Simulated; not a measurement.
# Pt2Mo2, r2SCAN: a self-consistent calculation at fixed positions

Program: an electronic-structure code (development build), plane waves with its own PAW datasets. The cell is a known structure type with other elements put in, then strained and with its atoms displaced. It was generated, and needn't be a real material.

## Input

Lengths are in Å, energies in eV and positions fractional. Keys for the starting density, mixing and convergence are left out.

```yaml
crystal:
  lattice:
    - [2.686109, 1.992403, -0.022519]
    - [2.713662, -2.030125, 0.013596]
    - [0.992568, 0.046534, -5.821049]
  atoms:
    - { symbol: Pt, position: [0.505963, 0.006062, 0.997327] }
    - { symbol: Pt, position: [0.992447, 0.494315, 0.498959] }
    - { symbol: Mo, position: [0.426919, 0.576692, 0.754397] }
    - { symbol: Mo, position: [0.594032, 0.416093, 0.248677] }
kpoints:
  mp_grid: { grid: [6, 6, 3], shift: [0.5, 0.5, 0.0] }
magnetization:
  spin_polarized: false
scf:
  occupations: { method: cold, width: 0.2916 }
  lower_state_search: "off"
hamiltonian:
  pseudopotentials: { kind: paw }
  xc: r2scan
basis:
  ecutwfc: 500
```

## Result

- Free energy: -35000.4825 eV per cell, -8750.1206 eV per atom (its zero depends on the PAW datasets)
- Energy extrapolated to zero smearing: -35000.4848 eV per cell
- Valence electrons: 64
- k-points at the start of the run: 54
- Spin: not polarised

Electrons near each atom are the smooth valence density's integral over a sphere (radii in Å: Pt 1.40, Mo 1.40). The spheres may overlap, only waves up to 11 Å⁻¹ are summed, and the values aren't ionic charges.

| Atom | Electrons |
|---|---|
| Pt 1 | 18.06 |
| Pt 2 | 18.07 |
| Mo 3 | 13.76 |
| Mo 4 | 13.71 |

Long-wave Fourier components of the smooth valence density, as its integral over the cell times exp(-iG·r), in electrons:

| h k l | d, Å | Re | Im |
|---|---|---|---|
| 0 0 1 | 5.819 | 0.42 | 0.16 |
| 0 1 0 | 3.235 | -14.6 | -1.19 |
| 1 0 0 | 3.183 | -14.2 | 1.92 |
| 0 1 1 | 2.940 | 13.8 | 0.12 |
| 1 0 1 | 2.940 | -14.0 | -0.92 |
| 0 0 2 | 2.909 | 6.24 | 0.79 |
| 0 1 -1 | 2.726 | 26.2 | -0.04 |
| 1 0 -1 | 2.665 | -26.1 | 0.52 |
| 1 1 0 | 2.660 | -5.61 | -0.66 |
| 1 1 1 | 2.592 | -0.05 | 1.39 |
| 1 0 2 | 2.283 | 9.64 | -0.32 |
| 1 1 -1 | 2.278 | 0.43 | 1.32 |
| 0 1 2 | 2.265 | 9.32 | -0.39 |
| 1 1 2 | 2.154 | -24.2 | 0.23 |

This state isn't known to be the ground state.
